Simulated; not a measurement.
# Cr5OsC4, r2SCAN: a self-consistent calculation at fixed positions

Program: an electronic-structure code (development build), plane waves with its own PAW datasets. The cell is a crystal's, with a point defect. It was generated, and needn't be a real material.

## Input

Lengths are in Å, energies in eV and positions fractional. Keys for the starting density, mixing and convergence are left out.

```yaml
crystal:
  lattice:
    - [2.818226, -0.032926, -0.027787]
    - [1.462668, -4.698456, 0.035844]
    - [0.068142, 0.074992, -6.979532]
  atoms:
    - { symbol: Cr, position: [0.14407, 0.749246, 0.916676] }
    - { symbol: Cr, position: [0.75734, 0.329437, 0.41774] }
    - { symbol: Cr, position: [0.886173, 0.239266, 0.061743] }
    - { symbol: Cr, position: [0.182107, 0.746061, 0.556394] }
    - { symbol: Os, position: [0.431372, 0.174271, 0.743156] }
    - { symbol: Cr, position: [0.602444, 0.814484, 0.258464] }
    - { symbol: C, position: [0.76569, 0.489024, 0.729409] }
    - { symbol: C, position: [0.267939, 0.49846, 0.220982] }
    - { symbol: C, position: [0.596819, 0.95499, 0.988747] }
    - { symbol: C, position: [0.561029, 0.012849, 0.511873] }
kpoints:
  mp_grid: { grid: [7, 4, 3], shift: [0.5, 0.5, 0.0] }
magnetization:
  spin_polarized: false
scf:
  occupations: { method: fermi_dirac }
  lower_state_search: "off"
hamiltonian:
  pseudopotentials: { kind: paw }
  xc: r2scan
basis:
  ecutwfc: 500
```

## Result

- Free energy: -29312.4641 eV per cell, -2931.2464 eV per atom (its zero depends on the PAW datasets)
- Energy extrapolated to zero smearing: -29312.3223 eV per cell
- Valence electrons: 102
- k-points at the start of the run: 42
- Spin: not polarised

Electrons near each atom are the smooth valence density's integral over a sphere (radii in Å: Cr 1.40, Os 1.40, C 1.06). The spheres may overlap, only waves up to 11 Å⁻¹ are summed, and the values aren't ionic charges.

| Atom | Electrons |
|---|---|
| Cr 1 | 14.83 |
| Cr 2 | 14.29 |
| Cr 3 | 14.28 |
| Cr 4 | 14.53 |
| Os 5 | 16.03 |
| Cr 6 | 14.30 |
| C 7 | 4.00 |
| C 8 | 3.93 |
| C 9 | 4.73 |
| C 10 | 4.63 |

Long-wave Fourier components of the smooth valence density, as its integral over the cell times exp(-iG·r), in electrons:

| h k l | d, Å | Re | Im |
|---|---|---|---|
| 0 0 1 | 6.977 | -1.31 | 1.58 |
| 0 1 0 | 4.680 | 5.11 | 1.55 |
| 0 1 -1 | 3.926 | 2.71 | -5.09 |
| 0 1 1 | 3.848 | 6.73 | 1.88 |
| 0 0 2 | 3.489 | 5.23 | 2.43 |
| 0 1 -2 | 2.827 | 2.31 | 3.56 |
| 0 1 2 | 2.768 | -4.04 | -1.90 |
| 1 1 0 | 2.715 | 10.8 | 0.89 |
| 1 0 0 | 2.680 | -2.08 | 3.53 |
| 1 1 1 | 2.542 | -14.8 | 0.58 |
| 1 0 1 | 2.524 | 23.8 | 0.16 |
| 1 1 -1 | 2.519 | 11.6 | -1.14 |
| 1 0 -1 | 2.481 | -8.53 | -2.25 |
| 0 2 0 | 2.340 | -30.0 | 6.12 |

This state isn't known to be the ground state.
